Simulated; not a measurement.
# GdI4, r2SCAN: a self-consistent calculation at fixed positions

Program: an electronic-structure code (development build), plane waves with its own PAW datasets. The system is an isolated atom, molecule or cluster in a periodic box.

## Input

Lengths are in Å, energies in eV and positions fractional. Keys for the starting density, mixing and convergence are left out.

```yaml
crystal:
  lattice:
    - [13.653055, 0.0, 0.0]
    - [0.0, 13.653055, 0.0]
    - [0.0, 0.0, 13.653055]
  atoms:
    - { symbol: Gd, position: [0.5, 0.5, 0.5] }
    - { symbol: I, position: [0.641626796, 0.641626796, 0.641626796] }
    - { symbol: I, position: [0.641626796, 0.358373204, 0.358373204] }
    - { symbol: I, position: [0.358373204, 0.641626796, 0.358373204] }
    - { symbol: I, position: [0.358373204, 0.358373204, 0.641626796] }
kpoints:
  mp_grid: { grid: [1, 1, 1], shift: [0.0, 0.0, 0.0] }
magnetization:
  spin_polarized: false
scf:
  occupations: { method: fermi_dirac }
hamiltonian:
  pseudopotentials: { kind: paw }
  xc: r2scan
basis:
  ecutwfc: 500
```

## Result

- Free energy: -39452.7708 eV per cell, -7890.5542 eV per atom (its zero depends on the PAW datasets)
- Energy extrapolated to zero smearing: -39452.4844 eV per cell
- Valence electrons: 86
- k-points at the start of the run: 1 (the crystal's symmetry wasn't imposed)
- Spin: not polarised

Electrons near each atom are the smooth valence density's integral over a sphere (radii in Å: Gd 1.40, I 1.40). The spheres may overlap, only waves up to 11 Å⁻¹ are summed, and the values aren't ionic charges.

| Atom | Electrons |
|---|---|
| Gd 1 | 15.55 |
| I 2 | 14.99 |
| I 3 | 14.99 |
| I 4 | 14.99 |
| I 5 | 14.99 |

Long-wave Fourier components of the smooth valence density, as its integral over the cell times exp(-iG·r), in electrons:

| h k l | d, Å | Re | Im |
|---|---|---|---|
| 0 0 1 | 13.653 | -58.8 | 0.00 |
| 0 1 0 | 13.653 | -58.8 | 0.00 |
| 1 0 0 | 13.653 | -58.8 | 0.00 |
| 0 1 1 | 9.654 | 41.9 | 0.00 |
| 0 1 -1 | 9.654 | 41.9 | 0.00 |
| 1 0 1 | 9.654 | 41.9 | 0.00 |
| 1 0 -1 | 9.654 | 41.9 | 0.00 |
| 1 1 0 | 9.654 | 41.9 | 0.00 |
| 1 -1 0 | 9.654 | 41.9 | 0.00 |
| 1 1 1 | 7.883 | -31.5 | -29.3 |
| 1 1 -1 | 7.883 | -31.5 | 29.3 |
| 1 -1 1 | 7.883 | -31.5 | 29.3 |
| 1 -1 -1 | 7.883 | -31.5 | -29.3 |
| 0 0 2 | 6.827 | 2.88 | 0.00 |

This state isn't known to be the ground state.
